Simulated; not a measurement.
# O8Zr2Se2, PBE: a self-consistent calculation at fixed positions

Program: an electronic-structure code (development build), plane waves with its own PAW datasets. The cell is disordered. It was generated, and needn't be a real material.

## Input

Lengths are in Å, energies in eV and positions fractional. Keys for the starting density, mixing and convergence are left out.

```yaml
crystal:
  lattice:
    - [5.396011, 1.305562, 0.709853]
    - [-0.050656, 5.582115, 0.183224]
    - [-0.540601, 1.75725, 5.559125]
  atoms:
    - { symbol: O, position: [0.206942, 0.934136, 0.010827] }
    - { symbol: Zr, position: [0.347326, 0.392021, 0.681711] }
    - { symbol: O, position: [0.696774, 0.674512, 0.482145] }
    - { symbol: O, position: [0.83941, 0.795713, 0.694388] }
    - { symbol: O, position: [0.031095, 0.215868, 0.119734] }
    - { symbol: O, position: [0.105802, 0.966008, 0.557795] }
    - { symbol: Se, position: [0.416095, 0.033732, 0.270825] }
    - { symbol: Zr, position: [0.597305, 0.541637, 0.111905] }
    - { symbol: O, position: [0.427626, 0.867906, 0.683911] }
    - { symbol: O, position: [0.870752, 0.432664, 0.750144] }
    - { symbol: O, position: [0.877747, 0.941804, 0.350666] }
    - { symbol: Se, position: [0.795563, 0.033963, 0.953399] }
kpoints:
  mp_grid: { grid: [4, 4, 3], shift: [0.5, 0.5, 0.0] }
magnetization:
  spin_polarized: false
scf:
  occupations: { method: fermi_dirac, width: 0.0284 }
  lower_state_search: "off"
hamiltonian:
  pseudopotentials: { kind: paw }
  xc: pbe
basis:
  ecutwfc: 420
```

## Result

- Free energy: -23817.2125 eV per cell, -1984.7677 eV per atom (its zero depends on the PAW datasets)
- Energy extrapolated to zero smearing: -23817.1993 eV per cell
- Valence electrons: 104
- k-points at the start of the run: 24
- Spin: not polarised

Electrons near each atom are the smooth valence density's integral over a sphere (radii in Å: O 0.95, Zr 1.40, Se 1.40). The spheres may overlap, only waves up to 11 Å⁻¹ are summed, and the values aren't ionic charges.

| Atom | Electrons |
|---|---|
| O 1 | 5.40 |
| Zr 2 | 9.53 |
| O 3 | 5.38 |
| O 4 | 5.34 |
| O 5 | 5.40 |
| O 6 | 5.32 |
| Se 7 | 14.81 |
| Zr 8 | 9.64 |
| O 9 | 5.37 |
| O 10 | 5.39 |
| O 11 | 5.33 |
| Se 12 | 14.88 |

Long-wave Fourier components of the smooth valence density, as its integral over the cell times exp(-iG·r), in electrons:

| h k l | d, Å | Re | Im |
|---|---|---|---|
| 0 0 1 | 5.521 | 6.44 | 1.01 |
| 1 0 0 | 5.447 | -5.89 | 9.52 |
| 0 1 0 | 5.154 | 25.4 | 2.59 |
| 0 1 1 | 4.562 | 1.98 | -22.8 |
| 1 1 0 | 4.205 | -1.40 | -7.25 |
| 1 0 1 | 3.933 | 0.04 | 16.8 |
| 1 1 1 | 3.919 | 2.48 | 3.53 |
| 1 0 -1 | 3.825 | 7.01 | -0.75 |
| 1 -1 0 | 3.407 | 13.6 | -0.81 |
| 0 1 -1 | 3.282 | 8.94 | 1.70 |
| 1 -1 -1 | 3.188 | 2.28 | 8.36 |
| 1 1 -1 | 2.967 | 20.3 | -3.21 |
| 0 1 2 | 2.839 | 5.37 | 17.2 |
| 0 0 2 | 2.761 | -3.76 | -8.79 |

This state isn't known to be the ground state.
